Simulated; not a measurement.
# Ca6F2S8, a composed functional: a self-consistent calculation at fixed positions

Program: an electronic-structure code (development build), plane waves with its own PAW datasets. The cell is a slab in vacuum. It was generated, and needn't be a real material.

## Input

Lengths are in Å, energies in eV and positions fractional. Keys for the starting density, mixing and convergence are left out.

```yaml
crystal:
  lattice:
    - [10.012499, 0.0, 0.0]
    - [-0.042136, -6.991074, 0.0]
    - [0.0, 0.0, 20.82324129]
  atoms:
    - { symbol: Ca, position: [0.343351, 0.50177, 0.41793995] }
    - { symbol: Ca, position: [0.185736, 0.051164, 0.55923382] }
    - { symbol: Ca, position: [0.919448, 0.016405, 0.45351366] }
    - { symbol: Ca, position: [0.617634, 0.496266, 0.53463628] }
    - { symbol: Ca, position: [0.663619, 0.982265, 0.54528611] }
    - { symbol: Ca, position: [0.131531, 0.472698, 0.5448374] }
    - { symbol: F, position: [0.41975, 0.944841, 0.40819774] }
    - { symbol: F, position: [0.925684, 0.508124, 0.42279812] }
    - { symbol: S, position: [0.066629, 0.336172, 0.43002849] }
    - { symbol: S, position: [0.394915, 0.717551, 0.58686487] }
    - { symbol: S, position: [0.895549, 0.647407, 0.52536239] }
    - { symbol: S, position: [0.708543, 0.341292, 0.43498392] }
    - { symbol: S, position: [0.915818, 0.1489, 0.59180226] }
    - { symbol: S, position: [0.575083, 0.831786, 0.42326016] }
    - { symbol: S, position: [0.220804, 0.858674, 0.43090473] }
    - { symbol: S, position: [0.409021, 0.171757, 0.50142772] }
kpoints:
  mp_grid: { grid: [2, 3, 1], shift: [0.0, 0.5, 0.0] }
magnetization:
  spin_polarized: false
scf:
  occupations: { method: gaussian, width: 0.1425 }
  lower_state_search: "off"
hamiltonian:
  pseudopotentials: { kind: paw }
  xc: { exchange: r2scan, correlation: pbesol }
efield:
  axis: 3
  dipole_correction: true
  amplitude: 0.209
basis:
  ecutwfc: 500
```

## Result

- Free energy: -19851.1090 eV per cell, -1240.6943 eV per atom (its zero depends on the PAW datasets)
- Energy extrapolated to zero smearing: -19851.0360 eV per cell
- Valence electrons: 122
- k-points at the start of the run: 4
- Spin: not polarised

Electrons near each atom are the smooth valence density's integral over a sphere (radii in Å: Ca 1.40, F 0.96, S 1.32). The spheres may overlap, only waves up to 11 Å⁻¹ are summed, and the values aren't ionic charges.

| Atom | Electrons |
|---|---|
| Ca 1 | 8.27 |
| Ca 2 | 8.36 |
| Ca 3 | 8.32 |
| Ca 4 | 8.42 |
| Ca 5 | 8.29 |
| Ca 6 | 8.39 |
| F 7 | 6.71 |
| F 8 | 6.64 |
| S 9 | 5.34 |
| S 10 | 5.18 |
| S 11 | 5.20 |
| S 12 | 5.16 |
| S 13 | 5.23 |
| S 14 | 5.35 |
| S 15 | 5.18 |
| S 16 | 5.25 |

Long-wave Fourier components of the smooth valence density, as its integral over the cell times exp(-iG·r), in electrons:

| h k l | d, Å | Re | Im |
|---|---|---|---|
| 0 0 1 | 20.823 | -111 | -6.44 |
| 0 0 2 | 10.412 | 80.5 | 10.3 |
| 1 0 0 | 10.012 | 1.23 | -4.47 |
| 1 0 1 | 9.023 | -3.08 | 5.26 |
| 1 0 -1 | 9.023 | 0.02 | 1.06 |
| 1 0 2 | 7.217 | 4.53 | -2.54 |
| 1 0 -2 | 7.217 | -0.13 | 3.07 |
| 0 1 0 | 6.991 | 1.00 | -1.18 |
| 0 0 3 | 6.941 | -41.3 | -9.86 |
| 0 1 1 | 6.628 | 0.77 | 4.43 |
| 0 1 -1 | 6.628 | -2.04 | -1.19 |
| 0 1 2 | 5.804 | -2.39 | -7.21 |
| 0 1 -2 | 5.804 | 1.96 | 1.80 |
| 1 -1 0 | 5.748 | -6.62 | 11.2 |

This state isn't known to be the ground state.
